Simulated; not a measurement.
# TiS2K, HSE06: a self-consistent calculation at fixed positions

Program: an electronic-structure code (development build), plane waves with its own PAW datasets. The cell is a known structure type with other elements put in, then strained and with its atoms displaced. It was generated, and needn't be a real material.

## Input

Lengths are in Å, energies in eV and positions fractional. Keys for the starting density, mixing and convergence are left out.

```yaml
crystal:
  lattice:
    - [1.965871, 3.371224, -0.016248]
    - [-1.892893, 3.329091, -0.018444]
    - [0.003928, -0.035831, 7.032434]
  atoms:
    - { symbol: Ti, position: [0.026512, 0.988042, 0.994814], spin: 1.0 }
    - { symbol: S, position: [0.333021, 0.340094, 0.237149] }
    - { symbol: S, position: [0.720777, 0.620619, 0.771538] }
    - { symbol: K, position: [0.017053, 0.971408, 0.501847] }
kpoints:
  mp_grid: { grid: [5, 5, 3], shift: [0, 0, 0] }
magnetization:
  spin_polarized: true
scf:
  occupations: { method: fermi_dirac }
hamiltonian:
  pseudopotentials: { kind: paw }
  xc: hse06
basis:
  ecutwfc: 420
```

## Result

- Free energy: -5847.5399 eV per cell, -1461.8850 eV per atom (its zero depends on the PAW datasets)
- Energy extrapolated to zero smearing: -5847.5398 eV per cell
- Valence electrons: 33
- k-points at the start of the run: 38
- Spin: collinear
- Total spin moment of the cell: about 1.0 μB

Electrons near each atom are the smooth valence density's integral over a sphere (radii in Å: Ti 1.40, S 1.32, K 1.40). The spheres may overlap, only waves up to 11 Å⁻¹ are summed, and the values aren't ionic charges. The spin moments are the program's own, from other spheres that don't overlap.

| Atom | Electrons | Spin moment, μB |
|---|---|---|
| Ti 1 | 10.32 | 0.91 |
| S 2 | 5.31 | -0.04 |
| S 3 | 5.34 | -0.04 |
| K 4 | 7.98 | 0.00 |

Long-wave Fourier components of the smooth valence density, as its integral over the cell times exp(-iG·r), in electrons:

| h k l | d, Å | Re | Im |
|---|---|---|---|
| 0 0 1 | 7.032 | 3.88 | 0.38 |
| 0 0 2 | 3.516 | 6.98 | 0.74 |
| 1 0 0 | 3.375 | 11.1 | -1.51 |
| 1 1 0 | 3.349 | 10.1 | -0.17 |
| 0 1 0 | 3.312 | 9.16 | 1.07 |
| 1 0 -1 | 3.048 | 6.78 | -1.63 |
| 1 0 1 | 3.038 | -3.17 | 0.69 |
| 1 1 -1 | 3.036 | -2.94 | -1.24 |
| 1 1 1 | 3.012 | 6.34 | -1.04 |
| 0 1 -1 | 3.004 | 5.87 | -0.10 |
| 0 1 1 | 2.989 | -2.28 | -0.50 |
| 1 0 -2 | 2.440 | 11.6 | -1.92 |
| 1 1 -2 | 2.438 | 10.9 | -0.53 |
| 1 0 2 | 2.430 | 10.3 | -1.22 |

This state isn't known to be the ground state. A hybrid can settle in a wrong state on a partly filled d or f shell, so these values are doubtful.
